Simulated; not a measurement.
# S2LaNa, PBE: a self-consistent calculation at fixed positions

Program: an electronic-structure code (development build), plane waves with its own PAW datasets. The cell is a known structure type with other elements put in, at an estimated volume. It was generated, and needn't be a real material.

## Input

Lengths are in Å, energies in eV and positions fractional. Keys for the starting density, mixing and convergence are left out.

```yaml
crystal:
  lattice:
    - [4.097165, 0.0, 0.0]
    - [-2.048583, 3.548254, 0.0]
    - [-2.048583, 1.182751, 7.021858]
  atoms:
    - { symbol: S, position: [0.23718, 0.76282, 0.71154] }
    - { symbol: S, position: [0.76282, 0.23718, 0.28846] }
    - { symbol: La, position: [0.5, 0.5, 0.5] }
    - { symbol: Na, position: [0.0, 0.0, 0.0] }
kpoints:
  mp_grid: { grid: [5, 5, 3], shift: [0.0, 0.0, 0.0] }
magnetization:
  spin_polarized: false
scf:
  occupations: { method: gaussian, width: 0.0743 }
  lower_state_search: "off"
hamiltonian:
  pseudopotentials: { kind: paw }
  xc: pbe
basis:
  ecutwfc: 420
```

## Result

- Free energy: -9547.8253 eV per cell, -2386.9563 eV per atom (its zero depends on the PAW datasets)
- Energy extrapolated to zero smearing: -9547.8253 eV per cell
- Valence electrons: 32
- k-points at the start of the run: 24
- Spin: not polarised

Electrons near each atom are the smooth valence density's integral over a sphere (radii in Å: S 1.32, La 1.40, Na 1.40). The spheres may overlap, only waves up to 11 Å⁻¹ are summed, and the values aren't ionic charges.

| Atom | Electrons |
|---|---|
| S 1 | 5.42 |
| S 2 | 5.42 |
| La 3 | 8.29 |
| Na 4 | 8.17 |

Long-wave Fourier components of the smooth valence density, as its integral over the cell times exp(-iG·r), in electrons:

| h k l | d, Å | Re | Im |
|---|---|---|---|
| 0 0 1 | 7.022 | -3.10 | 0.00 |
| 0 0 2 | 3.511 | 6.10 | 0.00 |
| 1 0 0 | 3.499 | 2.55 | 0.00 |
| 1 -1 -1 | 3.499 | 2.55 | 0.00 |
| 0 1 0 | 3.499 | 2.55 | 0.00 |
| 1 0 -1 | 3.363 | 5.36 | 0.00 |
| 1 -1 0 | 3.363 | 5.36 | 0.00 |
| 0 1 1 | 3.363 | 5.36 | 0.00 |
| 1 0 1 | 2.943 | 15.5 | 0.00 |
| 1 -1 -2 | 2.943 | 15.5 | 0.00 |
| 0 1 -1 | 2.943 | 15.5 | 0.00 |
| 0 1 2 | 2.714 | 4.77 | 0.00 |
| 1 0 -2 | 2.714 | 4.77 | 0.00 |
| 1 -1 1 | 2.714 | 4.77 | 0.00 |

This state isn't known to be the ground state.
